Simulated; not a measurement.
# Bi2O4ClGd, PBE: a self-consistent calculation at fixed positions

Program: an electronic-structure code (development build), plane waves with its own PAW datasets. The cell is a slab in vacuum. It was generated, and needn't be a real material.

## Input

Lengths are in Å, energies in eV and positions fractional. Keys for the starting density, mixing and convergence are left out.

```yaml
crystal:
  lattice:
    - [3.878714, 0.0, 0.0]
    - [-0.048402, -3.880398, 0.0]
    - [0.0, 0.0, 24.11455453]
  atoms:
    - { symbol: Bi, position: [0.456105, 0.495385, 0.43818489] }
    - { symbol: Bi, position: [0.541697, 0.466026, 0.64751578] }
    - { symbol: O, position: [0.966923, 0.457986, 0.48321154] }
    - { symbol: O, position: [0.50542, 0.994043, 0.47718451] }
    - { symbol: O, position: [0.993067, 0.54737, 0.59931937] }
    - { symbol: O, position: [0.490584, 0.960071, 0.59534813] }
    - { symbol: Cl, position: [0.048877, 0.997849, 0.35248422] }
    - { symbol: Gd, position: [0.983792, 0.993658, 0.54565896] }
kpoints:
  mp_grid: { grid: [5, 5, 1], shift: [0.5, 0.0, 0.0] }
magnetization:
  spin_polarized: true
scf:
  occupations: { method: fermi_dirac }
hamiltonian:
  pseudopotentials: { kind: paw }
  xc: pbe
efield:
  axis: 3
  dipole_correction: true
basis:
  ecutwfc: 420
```

## Result

- Free energy: -37477.3419 eV per cell, -4684.6677 eV per atom (its zero depends on the PAW datasets)
- Energy extrapolated to zero smearing: -37477.2624 eV per cell
- Valence electrons: 79
- k-points at the start of the run: 13
- Spin: collinear
- Total spin moment of the cell: about 6.7 μB

Electrons near each atom are the smooth valence density's integral over a sphere (radii in Å: Bi 1.40, O 0.95, Cl 1.28, Gd 1.40). The spheres may overlap, only waves up to 11 Å⁻¹ are summed, and the values aren't ionic charges. The spin moments are the program's own, from other spheres that don't overlap.

| Atom | Electrons | Spin moment, μB |
|---|---|---|
| Bi 1 | 12.75 | -0.01 |
| Bi 2 | 12.75 | 0.00 |
| O 3 | 5.69 | -0.01 |
| O 4 | 5.70 | -0.01 |
| O 5 | 5.71 | 0.00 |
| O 6 | 5.68 | -0.01 |
| Cl 7 | 6.04 | -0.14 |
| Gd 8 | 15.86 | 6.72 |

Long-wave Fourier components of the smooth valence density, as its integral over the cell times exp(-iG·r), in electrons:

| h k l | d, Å | Re | Im |
|---|---|---|---|
| 0 0 1 | 24.115 | -65.4 | 11.0 |
| 0 0 2 | 12.057 | 34.2 | -14.7 |
| 0 0 3 | 8.038 | -5.21 | 9.57 |
| 0 0 4 | 6.029 | -7.66 | -0.01 |
| 0 0 5 | 4.823 | 5.40 | -7.75 |
| 0 0 6 | 4.019 | 0.98 | 10.3 |
| 0 1 0 | 3.880 | -1.77 | -0.17 |
| 1 0 0 | 3.878 | -1.97 | 0.89 |
| 0 1 1 | 3.831 | -0.72 | -4.51 |
| 0 1 -1 | 3.831 | -0.21 | 4.22 |
| 1 0 1 | 3.829 | -4.52 | -4.27 |
| 1 0 -1 | 3.829 | 4.08 | 3.08 |
| 0 1 2 | 3.694 | 6.57 | 0.94 |
| 0 1 -2 | 3.694 | 4.04 | 0.22 |

This state isn't known to be the ground state.
